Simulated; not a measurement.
# Te2Ni2Lu7, a composed functional +U: a self-consistent calculation at fixed positions

Program: an electronic-structure code (development build), plane waves with its own PAW datasets. The cell is strained, with displaced atoms. It was generated, and needn't be a real material.

## Input

Lengths are in Å, energies in eV and positions fractional. Keys for the starting density, mixing and convergence are left out.

```yaml
crystal:
  lattice:
    - [-2.130411, 7.731987, 4.87051]
    - [3.979648, -0.038982, -0.051739]
    - [1.976339, 7.640361, -4.785811]
  atoms:
    - { symbol: Te, position: [0.336961, 0.313668, 0.646582] }
    - { symbol: Ni, position: [0.314249, 0.019632, 0.152419], spin: 2.0 }
    - { symbol: Ni, position: [0.838091, 0.06166, 0.686484], spin: 2.0 }
    - { symbol: Te, position: [0.73445, 0.293924, 0.263768] }
    - { symbol: Lu, position: [0.072643, 0.683947, 0.621795] }
    - { symbol: Lu, position: [0.364391, 0.719715, 0.932427] }
    - { symbol: Lu, position: [0.002376, 0.989799, 0.003417] }
    - { symbol: Lu, position: [0.689291, 0.586716, 0.571445] }
    - { symbol: Lu, position: [0.46174, 0.571237, 0.28824] }
    - { symbol: Lu, position: [0.683994, 0.292074, 0.955015] }
    - { symbol: Lu, position: [0.086634, 0.408143, 0.303827] }
kpoints:
  mp_grid: { grid: [3, 5, 3], shift: [0.0, 0.5, 0.0] }
magnetization:
  spin_polarized: true
scf:
  occupations: { method: fermi_dirac }
hamiltonian:
  pseudopotentials: { kind: paw }
  xc: { exchange: { rpbe: 0.3, b88: 0.7 }, correlation: pbe }
  hubbard:
    projectors: all-electron-ortho-atomic
    sites: [{ species: Ni, l: d, u_eff: 2.38 }]
basis:
  ecutwfc: 420
```

## Result

- Free energy: -129015.4307 eV per cell, -11728.6755 eV per atom (its zero depends on the PAW datasets)
- Energy extrapolated to zero smearing: -129015.2910 eV per cell
- Valence electrons: 243
- k-points at the start of the run: 23
- Spin: collinear, with every site's spin moment under 0.01 μB

Electrons near each atom are the smooth valence density's integral over a sphere (radii in Å: Te 1.40, Ni 1.38, Lu 1.40). The spheres may overlap, only waves up to 11 Å⁻¹ are summed, and the values aren't ionic charges.

| Atom | Electrons |
|---|---|
| Te 1 | 14.25 |
| Ni 2 | 17.71 |
| Ni 3 | 17.56 |
| Te 4 | 14.25 |
| Lu 5 | 22.79 |
| Lu 6 | 22.84 |
| Lu 7 | 22.72 |
| Lu 8 | 22.77 |
| Lu 9 | 22.85 |
| Lu 10 | 22.81 |
| Lu 11 | 22.88 |

Long-wave Fourier components of the smooth valence density, as the integral over the cell of the density times exp(-iG·r), in electrons:

| h k l | d, Å | Re | Im |
|---|---|---|---|
| 1 0 0 | 8.182 | 1.41 | -2.00 |
| 0 0 1 | 8.105 | 9.05 | -3.91 |
| 1 0 1 | 7.685 | -30.9 | 2.61 |
| 1 0 -1 | 4.801 | 9.40 | -23.8 |
| 2 0 1 | 4.540 | -7.14 | 6.41 |
| 1 0 2 | 4.500 | 3.72 | -4.48 |
| 2 0 0 | 4.091 | -6.03 | -0.35 |
| 0 0 2 | 4.052 | -0.74 | -23.9 |
| 1 -1 0 | 3.870 | -1.63 | 1.86 |
| 2 0 2 | 3.842 | 0.81 | 3.63 |
| 0 1 1 | 3.833 | 27.5 | 5.32 |
| 1 -1 -1 | 3.709 | -29.6 | -6.59 |
| 0 1 0 | 3.642 | -25.2 | -1.41 |
| 2 -1 0 | 3.370 | 6.42 | 7.16 |

This state isn't known to be the ground state.
